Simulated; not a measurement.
# I4C2H4, a composed functional: a self-consistent calculation at fixed positions

Program: an electronic-structure code (development build), plane waves with its own PAW datasets. The cell is a known structure type with other elements put in, at an estimated volume, with no exact symmetry. It was generated, and needn't be a real material.

## Input

Lengths are in Å, energies in eV and positions fractional. Keys for the starting density, mixing and convergence are left out.

```yaml
crystal:
  lattice:
    - [-0.01449552, -6.41469719, 2.32762442]
    - [3.60762873, 0.01174314, 2.33739461]
    - [-3.61028952, 0.00402056, 7.01629797]
  atoms:
    - { symbol: I, position: [0.727057, 0.709064, 0.689985] }
    - { symbol: I, position: [0.727504, 0.199488, 0.197538] }
    - { symbol: I, position: [0.274373, 0.051442, 0.056727] }
    - { symbol: I, position: [0.271702, 0.548191, 0.55841] }
    - { symbol: C, position: [0.994617, 0.489555, 0.505666] }
    - { symbol: C, position: [0.004873, 0.001886, 0.996687] }
    - { symbol: H, position: [0.002606, 0.607266, 0.370541] }
    - { symbol: H, position: [0.007774, 0.099703, 0.883391] }
    - { symbol: H, position: [0.000948, 0.25747, 0.495733] }
    - { symbol: H, position: [0.998447, 0.772995, 0.984938] }
kpoints:
  mp_grid: { grid: [3, 4, 3], shift: [0.5, 0.0, 0.0] }
magnetization:
  spin_polarized: false
scf:
  occupations: { method: gaussian, width: 0.0954 }
  lower_state_search: "off"
hamiltonian:
  pseudopotentials: { kind: paw }
  xc: { exchange: { b88: 0.53, slater: 0.47 }, correlation: pbe }
basis:
  ecutwfc: 420
```

## Result

- Free energy: -30238.7196 eV per cell, -3023.8720 eV per atom (its zero depends on the PAW datasets)
- Energy extrapolated to zero smearing: -30238.7196 eV per cell
- Valence electrons: 80
- k-points at the start of the run: 19
- Spin: not polarised

Electrons near each atom are the smooth valence density's integral over a sphere (radii in Å: I 1.40, C 1.06, H 0.66). The spheres may overlap, only waves up to 11 Å⁻¹ are summed, and the values aren't ionic charges.

| Atom | Electrons |
|---|---|
| I 1 | 15.13 |
| I 2 | 15.08 |
| I 3 | 15.14 |
| I 4 | 15.12 |
| C 5 | 4.27 |
| C 6 | 4.43 |
| H 7 | 0.81 |
| H 8 | 1.07 |
| H 9 | 0.98 |
| H 10 | 0.97 |

Long-wave Fourier components of the smooth valence density, as its integral over the cell times exp(-iG·r), in electrons:

| h k l | d, Å | Re | Im |
|---|---|---|---|
| 0 0 1 | 7.509 | -0.57 | 0.10 |
| 1 0 0 | 6.419 | 1.96 | -0.04 |
| 1 0 1 | 5.784 | 0.34 | -0.62 |
| 1 0 -1 | 4.298 | -0.44 | -1.02 |
| 0 1 0 | 4.223 | 0.76 | -0.24 |
| 1 1 0 | 3.818 | -0.57 | 0.41 |
| 0 1 1 | 3.758 | 6.53 | -27.3 |
| 0 0 2 | 3.755 | 6.79 | -29.6 |
| 1 0 2 | 3.754 | 6.75 | -29.4 |
| 1 1 1 | 3.747 | 6.45 | -31.3 |
| 0 1 -1 | 3.608 | 51.8 | -0.21 |
| 2 0 1 | 3.322 | 0.72 | 0.36 |
| 1 -1 0 | 3.295 | 0.29 | 0.71 |
| 2 0 0 | 3.209 | -33.7 | 0.04 |

This state isn't known to be the ground state.
